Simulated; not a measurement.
# NaO2Rh, PBE with spin-orbit coupling: a self-consistent calculation at fixed positions

Program: an electronic-structure code (development build), plane waves with its own PAW datasets. The cell is strained, with displaced atoms. It was generated, and needn't be a real material.

## Input

Lengths are in Å, energies in eV and positions fractional. Keys for the starting density, mixing and convergence are left out.

```yaml
crystal:
  lattice:
    - [3.121965, 0.097709, -0.057181]
    - [-1.476364, 2.734186, 0.011691]
    - [-0.151973, -1.887968, 5.049442]
  atoms:
    - { symbol: Na, position: [0.053408, 0.072693, 0.013725] }
    - { symbol: O, position: [0.221706, 0.496184, 0.701287] }
    - { symbol: O, position: [0.843407, 0.542766, 0.331725] }
    - { symbol: Rh, position: [0.508035, 0.983645, 0.520326], spin: 1, spin_axis: [-0.02818, -0.35008, 0.9363] }
kpoints:
  mp_grid: { grid: [7, 7, 4], shift: [0.5, 0.5, 0.0] }
magnetization:
  noncollinear: true
  spin_orbit: true
scf:
  occupations: { method: fermi_dirac }
hamiltonian:
  pseudopotentials: { kind: paw_fr }
  xc: pbe
basis:
  ecutwfc: 420
```

## Result

- Free energy: -9024.9116 eV per cell, -2256.2279 eV per atom (its zero depends on the PAW datasets)
- Energy extrapolated to zero smearing: -9024.9109 eV per cell
- Valence electrons: 38
- k-points at the start of the run: 196
- Spin: spinor wavefunctions, with every site's spin moment under 0.01 μB

Electrons near each atom are the smooth valence density's integral over a sphere (radii in Å: Na 1.40, O 0.95, Rh 1.40). The spheres may overlap, only waves up to 11 Å⁻¹ are summed, and the values aren't ionic charges.

| Atom | Electrons |
|---|---|
| Na 1 | 8.49 |
| O 2 | 5.71 |
| O 3 | 5.70 |
| Rh 4 | 16.79 |

Long-wave Fourier components of the smooth valence density, as the integral over the cell of the density times exp(-iG·r), in electrons:

| h k l | d, Å | Re | Im |
|---|---|---|---|
| 0 0 1 | 5.035 | -10.5 | 1.57 |
| 0 1 -1 | 2.738 | -1.45 | -4.60 |
| 1 0 0 | 2.727 | -0.74 | -2.22 |
| 1 0 -1 | 2.652 | 7.52 | 0.01 |
| 1 -1 0 | 2.621 | -4.97 | 2.36 |
| 0 1 0 | 2.599 | 7.03 | -0.83 |
| 0 0 2 | 2.518 | 9.41 | -2.19 |
| 1 -1 1 | 2.480 | 8.56 | -1.10 |
| 0 1 -2 | 2.250 | 18.4 | 1.60 |
| 1 0 1 | 2.205 | 17.4 | -5.18 |
| 1 -1 -1 | 2.196 | 19.8 | 1.12 |
| 1 0 -2 | 2.091 | 1.00 | -2.35 |
| 0 1 1 | 2.034 | 0.82 | -3.33 |
| 1 -1 2 | 1.967 | 4.12 | 0.87 |

This state isn't known to be the ground state.
